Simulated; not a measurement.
# MnO2Ag, PBEsol with spin-orbit coupling: a self-consistent calculation at fixed positions

Program: an electronic-structure code (development build), plane waves with its own PAW datasets. The cell is a known structure type with other elements put in, at an estimated volume. It was generated, and needn't be a real material.

## Input

Lengths are in Å, energies in eV and positions fractional. Keys for the starting density, mixing and convergence are left out.

```yaml
crystal:
  lattice:
    - [3.040196, 0.0, 0.0]
    - [-1.520098, 2.632891, 0.0]
    - [0.0, -1.755257, 6.284089]
  atoms:
    - { symbol: Mn, position: [0.5, 0.0, 0.5], spin: -1.0, spin_axis: [0.0, -0.26902, 0.96313] }
    - { symbol: O, position: [0.1119, 0.2238, 0.3357] }
    - { symbol: O, position: [0.8881, 0.7762, 0.6643] }
    - { symbol: Ag, position: [0.0, 0.0, 0.0] }
kpoints:
  mp_grid: { grid: [7, 7, 3], shift: [0.0, 0.5, 0.0] }
magnetization:
  noncollinear: true
  spin_orbit: true
scf:
  occupations: { method: fermi_dirac }
hamiltonian:
  pseudopotentials: { kind: paw_fr }
  xc: pbesol
basis:
  ecutwfc: 420
```

## Result

- Free energy: -12514.3402 eV per cell, -3128.5850 eV per atom (its zero depends on the PAW datasets)
- Valence electrons: 46
- Spin: spinor wavefunctions
- Total spin moment of the cell: about (0.0, 1.1, -3.8) μB

Electrons near each atom are the smooth valence density's integral over a sphere (radii in Å: Mn 1.40, O 0.95, Ag 1.40). The spheres may overlap, only waves up to 11 Å⁻¹ are summed, and the values aren't ionic charges. The spin moments are the program's own, under a smooth weight round each atom that overlaps its neighbours', so an atom can show some of a neighbour's spin and they needn't add up to the total.

| Atom | Electrons | Spin moment (x, y, z), μB |
|---|---|---|
| Mn 1 | 14.81 | 0.00, 0.92, -3.30 |
| O 2 | 5.64 | 0.00, 0.11, -0.39 |
| O 3 | 5.64 | 0.00, 0.11, -0.39 |
| Ag 4 | 18.07 | 0.00, 0.01, -0.04 |

Long-wave Fourier components of the smooth valence density, as its integral over the cell times exp(-iG·r), in electrons:

| h k l | d, Å | Re | Im |
|---|---|---|---|
| 0 0 1 | 6.284 | -2.15 | 0.00 |
| 0 0 2 | 3.142 | 19.3 | 0.00 |
| 0 1 -1 | 2.608 | 7.95 | 0.00 |
| 1 0 0 | 2.608 | 7.95 | 0.00 |
| 1 -1 0 | 2.608 | 7.95 | 0.00 |
| 0 1 0 | 2.536 | 21.4 | 0.00 |
| 1 0 -1 | 2.536 | 21.4 | 0.00 |
| 1 -1 1 | 2.536 | 21.4 | 0.00 |
| 0 1 -2 | 2.299 | 11.7 | 0.00 |
| 1 0 1 | 2.299 | 11.7 | 0.00 |
| 1 -1 -1 | 2.299 | 11.7 | 0.00 |
| 0 1 1 | 2.159 | -4.95 | 0.00 |
| 1 0 -2 | 2.159 | -4.95 | 0.00 |
| 1 -1 2 | 2.159 | -4.95 | 0.00 |

This state isn't known to be the ground state.
